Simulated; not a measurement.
# Fe2Ga2, a composed functional: a self-consistent calculation at fixed positions

Program: an electronic-structure code (development build), plane waves with its own PAW datasets. The cell is a known structure type with other elements put in, then strained and with its atoms displaced. It was generated, and needn't be a real material.

## Input

Lengths are in Å, energies in eV and positions fractional. Keys for the starting density, mixing and convergence are left out.

```yaml
crystal:
  lattice:
    - [3.413708, -0.035579, 0.02485]
    - [-0.035579, 3.368647, -0.043267]
    - [0.036421, -0.063413, 5.224398]
  atoms:
    - { symbol: Fe, position: [0.983952, 0.010785, 0.985653] }
    - { symbol: Fe, position: [0.448472, 0.499362, 0.980989] }
    - { symbol: Ga, position: [0.077036, 0.534148, 0.289393] }
    - { symbol: Ga, position: [0.536623, 0.971709, 0.73278] }
kpoints:
  mp_grid: { grid: [5, 5, 4], shift: [0.5, 0.0, 0.0] }
magnetization:
  spin_polarized: false
scf:
  occupations: { method: fermi_dirac }
  lower_state_search: "off"
hamiltonian:
  pseudopotentials: { kind: paw }
  xc: { exchange: r2scan, correlation: pbe }
basis:
  ecutwfc: 500
```

## Result

- Free energy: -16543.9474 eV per cell, -4135.9868 eV per atom (its zero depends on the PAW datasets)
- Energy extrapolated to zero smearing: -16543.8337 eV per cell
- Valence electrons: 58
- k-points at the start of the run: 51
- Spin: not polarised

Electrons near each atom are the smooth valence density's integral over a sphere (radii in Å: Fe 1.40, Ga 1.40). The spheres may overlap, only waves up to 11 Å⁻¹ are summed, and the values aren't ionic charges.

| Atom | Electrons |
|---|---|
| Fe 1 | 16.55 |
| Fe 2 | 16.75 |
| Ga 3 | 12.42 |
| Ga 4 | 12.92 |

Long-wave Fourier components of the smooth valence density, as its integral over the cell times exp(-iG·r), in electrons:

| h k l | d, Å | Re | Im |
|---|---|---|---|
| 0 0 1 | 5.223 | 24.3 | 3.27 |
| 1 0 0 | 3.413 | -0.30 | -5.01 |
| 0 1 0 | 3.367 | 0.04 | 2.88 |
| 1 0 1 | 2.875 | -6.18 | -18.1 |
| 0 1 -1 | 2.863 | 0.86 | -18.1 |
| 1 0 -1 | 2.839 | 5.23 | 14.6 |
| 0 1 1 | 2.799 | 1.51 | 15.1 |
| 0 0 2 | 2.611 | 4.81 | 6.58 |
| 1 -1 0 | 2.422 | 4.31 | 10.1 |
| 1 1 0 | 2.373 | 5.26 | 8.97 |
| 1 -1 1 | 2.221 | 18.7 | 5.71 |
| 1 -1 -1 | 2.175 | 21.3 | 1.58 |
| 1 1 -1 | 2.167 | 15.7 | 2.02 |
| 1 1 1 | 2.154 | 23.3 | 2.02 |

This state isn't known to be the ground state.
